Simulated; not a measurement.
# Ag5Ba2LaS6, a composed functional: a self-consistent calculation at fixed positions

Program: an electronic-structure code (development build), plane waves with its own PAW datasets. The cell matches entry 8103408 of the Crystallography Open Database, at 0.999 times its volume per atom.

## Input

Lengths are in Å, energies in eV and positions fractional. Keys for the starting density, mixing and convergence are left out.

```yaml
crystal:
  lattice:
    - [0.0, 4.22762, 0.0]
    - [6.952231, -2.11381, 0.0]
    - [0.939923, 0.0, -11.169865]
  atoms:
    - { symbol: Ag, position: [0.01946, 0.03892, 0.7454] }
    - { symbol: Ag, position: [0.98054, 0.96108, 0.2546] }
    - { symbol: Ag, position: [0.0, 0.0, 0.0] }
    - { symbol: Ba, position: [0.25106, 0.50212, 0.29239] }
    - { symbol: Ba, position: [0.74894, 0.49788, 0.70761] }
    - { symbol: La, position: [0.5, 0.0, 0.5] }
    - { symbol: S, position: [0.157, 0.314, 0.8984] }
    - { symbol: S, position: [0.843, 0.686, 0.1016] }
    - { symbol: S, position: [0.1336, 0.2672, 0.5515] }
    - { symbol: S, position: [0.8664, 0.7328, 0.4485] }
    - { symbol: Ag, position: [0.3505, 0.701, 0.96514] }
    - { symbol: Ag, position: [0.6495, 0.299, 0.03486] }
    - { symbol: S, position: [0.4136, 0.8272, 0.7437] }
    - { symbol: S, position: [0.5864, 0.1728, 0.2563] }
kpoints:
  mp_grid: { grid: [5, 3, 2], shift: [0.0, 0.0, 0.0] }
magnetization:
  spin_polarized: false
scf:
  occupations: { method: fermi_dirac }
  lower_state_search: "off"
hamiltonian:
  pseudopotentials: { kind: paw }
  xc: { exchange: r2scan, correlation: pbe }
basis:
  ecutwfc: 500
```

## Result

- Free energy: -61663.2332 eV per cell, -4404.5167 eV per atom (its zero depends on the PAW datasets)
- Energy extrapolated to zero smearing: -61663.2332 eV per cell
- Valence electrons: 162
- k-points at the start of the run: 16
- Spin: not polarised

Electrons near each atom are the smooth valence density's integral over a sphere (radii in Å: Ag 1.40, Ba 1.40, La 1.40, S 1.32). The spheres may overlap, only waves up to 11 Å⁻¹ are summed, and the values aren't ionic charges.

| Atom | Electrons |
|---|---|
| Ag 1 | 18.08 |
| Ag 2 | 18.08 |
| Ag 3 | 18.18 |
| Ba 4 | 7.35 |
| Ba 5 | 7.35 |
| La 6 | 8.15 |
| S 7 | 5.45 |
| S 8 | 5.45 |
| S 9 | 5.42 |
| S 10 | 5.42 |
| Ag 11 | 18.01 |
| Ag 12 | 18.01 |
| S 13 | 5.43 |
| S 14 | 5.43 |

Long-wave Fourier components of the smooth valence density, as its integral over the cell times exp(-iG·r), in electrons:

| h k l | d, Å | Re | Im |
|---|---|---|---|
| 0 0 1 | 11.170 | 36.2 | 0.00 |
| 0 1 0 | 6.928 | 33.4 | 0.00 |
| 0 1 1 | 6.122 | 0.52 | 0.00 |
| 0 1 -1 | 5.678 | -1.62 | 0.00 |
| 0 0 2 | 5.585 | 10.3 | 0.00 |
| 0 1 2 | 4.538 | -22.4 | 0.00 |
| 0 1 -2 | 4.180 | -2.57 | 0.00 |
| 1 0 0 | 4.044 | 23.9 | 0.00 |
| 1 -1 0 | 4.044 | 23.9 | 0.00 |
| 1 0 1 | 3.832 | 9.81 | 0.00 |
| 1 -1 -1 | 3.832 | 9.81 | 0.00 |
| 1 0 -1 | 3.773 | -7.38 | 0.00 |
| 1 -1 1 | 3.773 | -7.38 | 0.00 |
| 0 0 3 | 3.723 | 35.4 | 0.00 |

This state isn't known to be the ground state.
